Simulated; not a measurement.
# V3Ta, a composed functional: a self-consistent calculation at fixed positions

Program: an electronic-structure code (development build), plane waves with its own PAW datasets. The cell is a known structure type with other elements put in, at an estimated volume. It was generated, and needn't be a real material.

## Input

Lengths are in Å, energies in eV and positions fractional. Keys for the starting density, mixing and convergence are left out.

```yaml
crystal:
  lattice:
    - [0.0, 3.787381, 0.0]
    - [3.787381, 0.0, 0.0]
    - [1.893691, 1.893691, -3.893779]
  atoms:
    - { symbol: V, position: [0.75, 0.25, 0.5], spin: 2.0 }
    - { symbol: V, position: [0.25, 0.75, 0.5], spin: 2.0 }
    - { symbol: Ta, position: [0.0, 0.0, 0.0] }
    - { symbol: V, position: [0.5, 0.5, 0.0], spin: 2.0 }
kpoints:
  mp_grid: { grid: [5, 5, 5], shift: [0, 0, 0] }
magnetization:
  spin_polarized: true
scf:
  occupations: { method: fermi_dirac }
hamiltonian:
  pseudopotentials: { kind: paw }
  xc:
    exchange: pbe
    correlation: pbe
    exx: { coeff: 0.289, omega: 0.169 }
basis:
  ecutwfc: 420
```

## Result

- Free energy: -18664.0005 eV per cell, -4666.0001 eV per atom (its zero depends on the PAW datasets)
- Energy extrapolated to zero smearing: -18663.9583 eV per cell
- Valence electrons: 52
- k-points at the start of the run: 18
- Spin: collinear
- Total spin moment of the cell: about 1.7 μB

Electrons near each atom are the smooth valence density's integral over a sphere (radii in Å: V 1.40, Ta 1.40). The spheres may overlap, only waves up to 11 Å⁻¹ are summed, and the values aren't ionic charges. The spin moments are the program's own, from other spheres that don't overlap.

| Atom | Electrons | Spin moment, μB |
|---|---|---|
| V 1 | 12.56 | -1.65 |
| V 2 | 12.56 | 1.61 |
| Ta 3 | 11.59 | -0.12 |
| V 4 | 12.58 | 1.64 |

Long-wave Fourier components of the smooth valence density, as its integral over the cell times exp(-iG·r), in electrons:

| h k l | d, Å | Re | Im |
|---|---|---|---|
| 0 0 1 | 3.894 | -1.31 | 0.00 |
| 1 0 1 | 3.406 | -1.54 | 0.00 |
| 0 1 0 | 3.406 | -1.54 | 0.00 |
| 0 1 1 | 3.406 | -1.54 | 0.00 |
| 1 0 0 | 3.406 | -1.54 | 0.00 |
| 1 1 1 | 2.678 | -1.94 | 0.00 |
| 1 -1 0 | 2.678 | -1.94 | 0.00 |
| 1 1 2 | 2.207 | 23.0 | 0.00 |
| 1 -1 1 | 2.207 | 23.0 | 0.00 |
| 1 1 0 | 2.207 | 23.0 | 0.00 |
| 1 -1 -1 | 2.207 | 23.0 | 0.00 |
| 0 1 -1 | 2.141 | -2.21 | -0.04 |
| 1 0 2 | 2.141 | -2.21 | -0.04 |
| 1 0 -1 | 2.141 | -2.21 | 0.04 |

This state isn't known to be the ground state.
